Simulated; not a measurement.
# Si2S2Co2, PBE: a self-consistent calculation at fixed positions

Program: an electronic-structure code (development build), plane waves with its own PAW datasets. The cell is a known structure type with other elements put in, at an estimated volume. It was generated, and needn't be a real material.

## Input

Lengths are in Å, energies in eV and positions fractional. Keys for the starting density, mixing and convergence are left out.

```yaml
crystal:
  lattice:
    - [3.38467873, 0.0, 0.0]
    - [0.0, 3.38467873, 0.0]
    - [0.0, 0.0, 7.69418407]
  atoms:
    - { symbol: Si, position: [0.0, 0.0, 0.0] }
    - { symbol: Si, position: [0.5, 0.5, 0.0] }
    - { symbol: S, position: [0.0, 0.5, 0.622] }
    - { symbol: S, position: [0.5, 0.0, 0.378] }
    - { symbol: Co, position: [0.0, 0.5, 0.271] }
    - { symbol: Co, position: [0.5, 0.0, 0.729] }
kpoints:
  mp_grid: { grid: [5, 5, 3], shift: [0.0, 0.0, 0.0] }
magnetization:
  spin_polarized: false
scf:
  occupations: { method: fermi_dirac }
hamiltonian:
  pseudopotentials: { kind: paw }
  xc: pbe
basis:
  ecutwfc: 420
```

## Result

- Free energy: -13326.5366 eV per cell, -2221.0894 eV per atom (its zero depends on the PAW datasets)
- Energy extrapolated to zero smearing: -13326.4433 eV per cell
- Valence electrons: 54
- k-points at the start of the run: 12
- Spin: not polarised

Electrons near each atom are the smooth valence density's integral over a sphere (radii in Å: Si 1.40, S 1.32, Co 1.39). The spheres may overlap, only waves up to 11 Å⁻¹ are summed, and the values aren't ionic charges.

| Atom | Electrons |
|---|---|
| Si 1 | 3.67 |
| Si 2 | 3.67 |
| S 3 | 5.18 |
| S 4 | 5.18 |
| Co 5 | 16.47 |
| Co 6 | 16.47 |

Long-wave Fourier components of the smooth valence density, as its integral over the cell times exp(-iG·r), in electrons:

| h k l | d, Å | Re | Im |
|---|---|---|---|
| 0 0 1 | 7.694 | -5.27 | 0.00 |
| 0 0 2 | 3.847 | -23.1 | 0.00 |
| 0 1 1 | 3.098 | 0.00 | 21.6 |
| 0 1 -1 | 3.098 | 0.00 | -21.6 |
| 1 0 1 | 3.098 | 0.00 | -21.6 |
| 1 0 -1 | 3.098 | 0.00 | 21.6 |
| 0 0 3 | 2.565 | 12.5 | 0.00 |
| 0 1 2 | 2.541 | 0.00 | -2.28 |
| 0 1 -2 | 2.541 | 0.00 | 2.28 |
| 1 0 2 | 2.541 | 0.00 | 2.28 |
| 1 0 -2 | 2.541 | 0.00 | -2.28 |
| 1 1 0 | 2.393 | -24.3 | 0.00 |
| 1 -1 0 | 2.393 | -24.3 | 0.00 |
| 1 1 1 | 2.285 | 5.23 | 0.00 |

This state isn't known to be the ground state.
